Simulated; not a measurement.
# As3Sb3Ce3, PBE: a self-consistent calculation at fixed positions

Program: an electronic-structure code (development build), plane waves with its own PAW datasets. The cell is a known structure type with other elements put in, then strained and with its atoms displaced. It was generated, and needn't be a real material.

## Input

Lengths are in Å, energies in eV and positions fractional. Keys for the starting density, mixing and convergence are left out.

```yaml
crystal:
  lattice:
    - [7.816935, 0.131338, 0.056238]
    - [-3.794725, 6.9943, -0.199707]
    - [0.028428, -0.100153, 4.05689]
  atoms:
    - { symbol: As, position: [0.984937, 0.989929, 0.486024] }
    - { symbol: Sb, position: [0.304078, 0.045635, 0.066262] }
    - { symbol: Sb, position: [0.748808, 0.740957, 0.955244] }
    - { symbol: Sb, position: [0.028051, 0.265243, 0.103257] }
    - { symbol: As, position: [0.31089, 0.66501, 0.017468] }
    - { symbol: As, position: [0.671156, 0.329722, 0.998071] }
    - { symbol: Ce, position: [0.580668, 0.032092, 0.451363] }
    - { symbol: Ce, position: [0.406715, 0.363078, 0.485563] }
    - { symbol: Ce, position: [0.032632, 0.578308, 0.541694] }
kpoints:
  mp_grid: { grid: [3, 3, 5], shift: [0.5, 0.0, 0.5] }
magnetization:
  spin_polarized: false
scf:
  occupations: { method: fermi_dirac }
  lower_state_search: "off"
hamiltonian:
  pseudopotentials: { kind: paw }
  xc: pbe
basis:
  ecutwfc: 420
```

## Result

- Free energy: -53752.2329 eV per cell, -5972.4703 eV per atom (its zero depends on the PAW datasets)
- Energy extrapolated to zero smearing: -53751.9272 eV per cell
- Valence electrons: 126
- k-points at the start of the run: 23
- Spin: not polarised

Electrons near each atom are the smooth valence density's integral over a sphere (radii in Å: As 1.40, Sb 1.40, Ce 1.40). The spheres may overlap, only waves up to 11 Å⁻¹ are summed, and the values aren't ionic charges.

| Atom | Electrons |
|---|---|
| As 1 | 14.04 |
| Sb 2 | 13.37 |
| Sb 3 | 13.05 |
| Sb 4 | 13.24 |
| As 5 | 14.12 |
| As 6 | 14.22 |
| Ce 7 | 9.46 |
| Ce 8 | 9.46 |
| Ce 9 | 9.40 |

Long-wave Fourier components of the smooth valence density, as its integral over the cell times exp(-iG·r), in electrons:

| h k l | d, Å | Re | Im |
|---|---|---|---|
| 0 1 0 | 7.051 | 5.43 | -7.97 |
| 1 0 0 | 6.933 | 3.40 | -3.65 |
| 1 -1 0 | 6.739 | 2.24 | -3.35 |
| 1 1 0 | 4.088 | 5.23 | -0.74 |
| 0 0 1 | 4.053 | 21.2 | -11.2 |
| 1 -2 0 | 3.970 | 21.1 | -9.86 |
| 2 -1 0 | 3.907 | 19.4 | 21.7 |
| 0 1 -1 | 3.591 | -0.79 | 7.79 |
| 1 -1 1 | 3.531 | -4.90 | 0.87 |
| 0 2 0 | 3.525 | -4.14 | -5.16 |
| 1 0 -1 | 3.515 | -3.46 | 1.42 |
| 1 0 1 | 3.483 | -19.4 | -1.96 |
| 2 0 0 | 3.467 | -1.09 | 1.30 |
| 0 1 1 | 3.441 | -21.2 | -5.46 |

This state isn't known to be the ground state.
